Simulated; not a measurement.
# Se2CrCu, PBE: a self-consistent calculation at fixed positions

Program: an electronic-structure code (development build), plane waves with its own PAW datasets. The cell is strained, with displaced atoms. It was generated, and needn't be a real material.

## Input

Lengths are in Å, energies in eV and positions fractional. Keys for the starting density, mixing and convergence are left out.

```yaml
crystal:
  lattice:
    - [3.787136, 0.039168, 0.010683]
    - [-1.859647, 3.243979, -0.037917]
    - [-1.863432, 1.001973, 6.651607]
  atoms:
    - { symbol: Se, position: [0.080734, 0.075387, 0.007455] }
    - { symbol: Se, position: [0.203272, 0.942605, 0.363558] }
    - { symbol: Cr, position: [0.678523, 0.135688, 0.193903] }
    - { symbol: Cu, position: [0.300556, 0.783679, 0.785672] }
kpoints:
  mp_grid: { grid: [6, 6, 3], shift: [0.0, 0.0, 0.5] }
magnetization:
  spin_polarized: false
scf:
  occupations: { method: gaussian, width: 0.2679 }
  lower_state_search: "off"
hamiltonian:
  pseudopotentials: { kind: paw }
  xc: pbe
basis:
  ecutwfc: 420
```

## Result

- Free energy: -20938.1391 eV per cell, -5234.5348 eV per atom (its zero depends on the PAW datasets)
- Energy extrapolated to zero smearing: -20938.0506 eV per cell
- Valence electrons: 65
- k-points at the start of the run: 56
- Spin: not polarised

Electrons near each atom are the smooth valence density's integral over a sphere (radii in Å: Se 1.40, Cr 1.40, Cu 1.40). The spheres may overlap, only waves up to 11 Å⁻¹ are summed, and the values aren't ionic charges.

| Atom | Electrons |
|---|---|
| Se 1 | 15.44 |
| Se 2 | 15.37 |
| Cr 3 | 13.93 |
| Cu 4 | 18.19 |

Long-wave Fourier components of the smooth valence density, as its integral over the cell times exp(-iG·r), in electrons:

| h k l | d, Å | Re | Im |
|---|---|---|---|
| 0 0 1 | 6.667 | 13.3 | -6.25 |
| 0 0 2 | 3.333 | -11.4 | 10.5 |
| 1 0 0 | 3.258 | 4.22 | -21.9 |
| 0 1 0 | 3.230 | 30.4 | 6.07 |
| 1 -1 -1 | 3.196 | 12.8 | 13.8 |
| 1 0 -1 | 3.143 | -8.45 | 4.80 |
| 1 -1 0 | 3.101 | -13.6 | -7.29 |
| 0 1 1 | 3.083 | -12.2 | -18.1 |
| 0 1 -1 | 2.758 | 22.6 | 4.12 |
| 1 0 1 | 2.751 | 17.4 | -2.02 |
| 1 -1 -2 | 2.704 | 18.1 | 0.20 |
| 1 0 -2 | 2.554 | -4.52 | -0.06 |
| 1 -1 1 | 2.539 | -2.28 | 1.58 |
| 0 1 2 | 2.504 | -13.0 | -6.13 |

This state isn't known to be the ground state.
